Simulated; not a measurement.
# W2Li2O8Ni, PBE: a self-consistent calculation at fixed positions

Program: an electronic-structure code (development build), plane waves with its own PAW datasets. The cell is a slab in vacuum. It was generated, and needn't be a real material.

## Input

Lengths are in Å, energies in eV and positions fractional. Keys for the starting density, mixing and convergence are left out.

```yaml
crystal:
  lattice:
    - [5.040497, 0.0, 0.0]
    - [-2.223973, -9.238214, 0.0]
    - [0.0, 0.0, 15.683304]
  atoms:
    - { symbol: W, position: [0.108328, 0.944781, 0.119114] }
    - { symbol: W, position: [0.478828, 0.739131, 0.176501] }
    - { symbol: Li, position: [0.878335, 0.515083, 0.110963] }
    - { symbol: Li, position: [0.710497, 0.174006, 0.18534] }
    - { symbol: O, position: [0.957135, 0.95477, 0.01792] }
    - { symbol: O, position: [0.899693, 0.275498, 0.082577] }
    - { symbol: O, position: [0.330943, 0.115498, 0.133921] }
    - { symbol: O, position: [0.267948, 0.557238, 0.161534] }
    - { symbol: O, position: [0.515357, 0.395212, 0.029926] }
    - { symbol: O, position: [0.355744, 0.829021, 0.073044] }
    - { symbol: O, position: [0.789728, 0.964336, 0.18677] }
    - { symbol: O, position: [0.790895, 0.710003, 0.105258] }
    - { symbol: Ni, position: [0.287347, 0.332257, 0.150762] }
kpoints:
  mp_grid: { grid: [4, 2, 1], shift: [0.0, 0.5, 0.0] }
magnetization:
  spin_polarized: false
scf:
  occupations: { method: fermi_dirac }
  lower_state_search: "off"
hamiltonian:
  pseudopotentials: { kind: paw }
  xc: pbe
basis:
  ecutwfc: 420
```

## Result

- Free energy: -31548.7024 eV per cell, -2426.8233 eV per atom (its zero depends on the PAW datasets)
- Energy extrapolated to zero smearing: -31548.4416 eV per cell
- Valence electrons: 100
- k-points at the start of the run: 4
- Spin: not polarised

Electrons near each atom are the smooth valence density's integral over a sphere (radii in Å: W 1.40, Li 1.40, O 0.95, Ni 1.38). The spheres may overlap, only waves up to 11 Å⁻¹ are summed, and the values aren't ionic charges.

| Atom | Electrons |
|---|---|
| W 1 | 13.43 |
| W 2 | 12.62 |
| Li 3 | 2.84 |
| Li 4 | 2.93 |
| O 5 | 5.59 |
| O 6 | 5.31 |
| O 7 | 5.76 |
| O 8 | 5.67 |
| O 9 | 5.21 |
| O 10 | 5.62 |
| O 11 | 5.63 |
| O 12 | 5.54 |
| Ni 13 | 17.08 |

Long-wave Fourier components of the smooth valence density, as the integral over the cell of the density times exp(-iG·r), in electrons:

| h k l | d, Å | Re | Im |
|---|---|---|---|
| 0 0 1 | 15.683 | 66.4 | -65.9 |
| 0 1 0 | 9.238 | 7.19 | 2.32 |
| 0 1 1 | 7.960 | 7.77 | -3.11 |
| 0 1 -1 | 7.960 | 3.12 | 3.51 |
| 0 0 2 | 7.842 | -1.27 | -76.5 |
| 0 1 2 | 5.978 | 2.89 | -5.74 |
| 0 1 -2 | 5.978 | 2.10 | 1.60 |
| 0 0 3 | 5.228 | -42.4 | -34.8 |
| 1 0 0 | 4.901 | -4.41 | -18.1 |
| 1 -1 0 | 4.821 | 23.4 | 7.94 |
| 1 0 1 | 4.678 | -14.6 | -4.83 |
| 1 0 -1 | 4.678 | 15.3 | -17.0 |
| 0 2 0 | 4.619 | -6.62 | 21.4 |
| 1 -1 1 | 4.609 | 27.1 | -15.0 |

This state isn't known to be the ground state. Spin polarisation was switched off, and a magnetic state may lie much lower.
